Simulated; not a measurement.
# CH4, r2SCAN: a self-consistent calculation at fixed positions

Program: an electronic-structure code (development build), plane waves with its own PAW datasets. The system is an isolated atom, molecule or cluster in a periodic box.

## Input

Lengths are in Å, energies in eV and positions fractional. Keys for the starting density, mixing and convergence are left out.

```yaml
crystal:
  lattice:
    - [10.463225, 0.0, 0.0]
    - [0.0, 10.414087, 0.0]
    - [0.0, 0.0, 10.51536]
  atoms:
    - { symbol: C, position: [0.473960461, 0.534075953, 0.496652658] }
    - { symbol: H, position: [0.575217272, 0.487961487, 0.461398736] }
    - { symbol: H, position: [0.494998957, 0.57321296, 0.577323315] }
    - { symbol: H, position: [0.426604565, 0.564853288, 0.422676685] }
    - { symbol: H, position: [0.424782728, 0.42678704, 0.504808992] }
kpoints:
  mp_grid: { grid: [1, 1, 1], shift: [0.0, 0.0, 0.0] }
magnetization:
  spin_polarized: false
scf:
  occupations: { method: fixed }
  lower_state_search: "off"
hamiltonian:
  pseudopotentials: { kind: paw }
  xc: r2scan
basis:
  ecutwfc: 500
```

## Result

- Free energy: -315.3010 eV per cell, -63.0602 eV per atom (its zero depends on the PAW datasets)
- Valence electrons: 8
- k-points at the start of the run: 1
- Spin: not polarised

Electrons near each atom are the smooth valence density's integral over a sphere (radii in Å: C 1.06, H 0.66). The spheres may overlap, only waves up to 11 Å⁻¹ are summed, and the values aren't ionic charges.

| Atom | Electrons |
|---|---|
| C 1 | 4.60 |
| H 2 | 0.74 |
| H 3 | 1.04 |
| H 4 | 1.03 |
| H 5 | 0.73 |

Long-wave Fourier components of the smooth valence density, as its integral over the cell times exp(-iG·r), in electrons:

| h k l | d, Å | Re | Im |
|---|---|---|---|
| 0 0 1 | 10.515 | -7.45 | -0.28 |
| 1 0 0 | 10.463 | -7.32 | -1.08 |
| 0 1 0 | 10.414 | -7.32 | 1.12 |
| 1 0 1 | 7.417 | 6.78 | 1.22 |
| 1 0 -1 | 7.417 | 6.87 | 0.79 |
| 0 1 1 | 7.399 | 6.84 | -0.73 |
| 0 1 -1 | 7.399 | 6.81 | -1.28 |
| 1 1 0 | 7.381 | 6.85 | -0.13 |
| 1 -1 0 | 7.381 | 6.56 | 2.03 |
| 1 1 1 | 6.041 | -6.33 | -0.20 |
| 1 1 -1 | 6.041 | -6.42 | 0.36 |
| 1 -1 1 | 6.041 | -6.11 | -1.99 |
| 1 -1 -1 | 6.041 | -6.17 | -1.71 |
| 0 0 2 | 5.258 | 6.03 | 0.48 |

This state isn't known to be the ground state.
